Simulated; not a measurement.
# Sn8Ni8Nd4, PBE: a self-consistent calculation at fixed positions

Program: an electronic-structure code (development build), plane waves with its own PAW datasets. The cell is a crystal's, with a point defect. It was generated, and needn't be a real material.

## Input

Lengths are in Å, energies in eV and positions fractional. Keys for the starting density, mixing and convergence are left out.

```yaml
crystal:
  lattice:
    - [-2.116144, 6.393635, 4.661902]
    - [6.711255, -2.178524, 4.881911]
    - [2.201907, 2.264287, -4.798531]
  atoms:
    - { symbol: Sn, position: [0.175081, 0.185294, 0.64097] }
    - { symbol: Sn, position: [0.194544, 0.685083, 0.104589] }
    - { symbol: Ni, position: [0.690473, 0.199552, 0.099504] }
    - { symbol: Sn, position: [0.701702, 0.677224, 0.620197] }
    - { symbol: Sn, position: [0.304295, 0.313485, 0.396608] }
    - { symbol: Sn, position: [0.302319, 0.813069, 0.879546] }
    - { symbol: Sn, position: [0.831569, 0.310523, 0.895196] }
    - { symbol: Sn, position: [0.819031, 0.799098, 0.382678] }
    - { symbol: Nd, position: [0.987314, 0.974252, 0.966146] }
    - { symbol: Nd, position: [0.005377, 0.490399, 0.51887] }
    - { symbol: Nd, position: [0.496078, 0.995594, 0.479217] }
    - { symbol: Nd, position: [0.486246, 0.517866, 0.024825] }
    - { symbol: Ni, position: [0.354223, 0.118483, 0.969344] }
    - { symbol: Sn, position: [0.367537, 0.628153, 0.483367] }
    - { symbol: Ni, position: [0.883048, 0.128001, 0.486911] }
    - { symbol: Ni, position: [0.872928, 0.627886, 0.011382] }
    - { symbol: Ni, position: [0.142405, 0.361842, 0.019512] }
    - { symbol: Ni, position: [0.130236, 0.88262, 0.505072] }
    - { symbol: Ni, position: [0.631184, 0.385339, 0.507693] }
    - { symbol: Ni, position: [0.628698, 0.87599, 0.010577] }
kpoints:
  mp_grid: { grid: [3, 3, 4], shift: [0.0, 0.5, 0.5] }
magnetization:
  spin_polarized: false
scf:
  occupations: { method: fermi_dirac }
  lower_state_search: "off"
hamiltonian:
  pseudopotentials: { kind: paw }
  xc: pbe
basis:
  ecutwfc: 420
```

## Result

- Free energy: -124226.2862 eV per cell, -6211.3143 eV per atom (its zero depends on the PAW datasets)
- Energy extrapolated to zero smearing: -124225.0061 eV per cell
- Valence electrons: 312
- k-points at the start of the run: 18
- Spin: not polarised

Electrons near each atom are the smooth valence density's integral over a sphere (radii in Å: Sn 1.40, Ni 1.38, Nd 1.40). The spheres may overlap, only waves up to 11 Å⁻¹ are summed, and the values aren't ionic charges.

| Atom | Electrons |
|---|---|
| Sn 1 | 12.94 |
| Sn 2 | 13.03 |
| Ni 3 | 17.68 |
| Sn 4 | 12.92 |
| Sn 5 | 12.76 |
| Sn 6 | 12.99 |
| Sn 7 | 12.67 |
| Sn 8 | 12.86 |
| Nd 9 | 11.57 |
| Nd 10 | 11.60 |
| Nd 11 | 11.53 |
| Nd 12 | 11.63 |
| Ni 13 | 17.71 |
| Sn 14 | 12.82 |
| Ni 15 | 17.71 |
| Ni 16 | 17.82 |
| Ni 17 | 17.97 |
| Ni 18 | 17.83 |
| Ni 19 | 17.64 |
| Ni 20 | 17.59 |

Long-wave Fourier components of the smooth valence density, as its integral over the cell times exp(-iG·r), in electrons:

| h k l | d, Å | Re | Im |
|---|---|---|---|
| 0 1 0 | 8.139 | 3.50 | -4.95 |
| 1 0 0 | 7.790 | 8.00 | 2.63 |
| 1 -1 0 | 6.147 | 0.91 | -3.97 |
| 0 0 1 | 5.267 | 11.0 | -1.48 |
| 1 1 0 | 5.221 | -1.01 | -3.67 |
| 0 1 -1 | 5.215 | -0.53 | -4.19 |
| 1 0 -1 | 5.138 | -12.1 | -6.37 |
| 1 1 -1 | 4.783 | -74.3 | 8.76 |
| 0 2 0 | 4.070 | -26.6 | 2.86 |
| 1 -1 -1 | 4.008 | -33.6 | 2.65 |
| 1 -1 1 | 3.991 | -17.3 | 11.4 |
| 0 1 1 | 3.907 | 0.23 | 5.06 |
| 2 0 0 | 3.895 | -35.4 | -4.79 |
| 1 -2 0 | 3.873 | -12.1 | -4.06 |

This state isn't known to be the ground state.
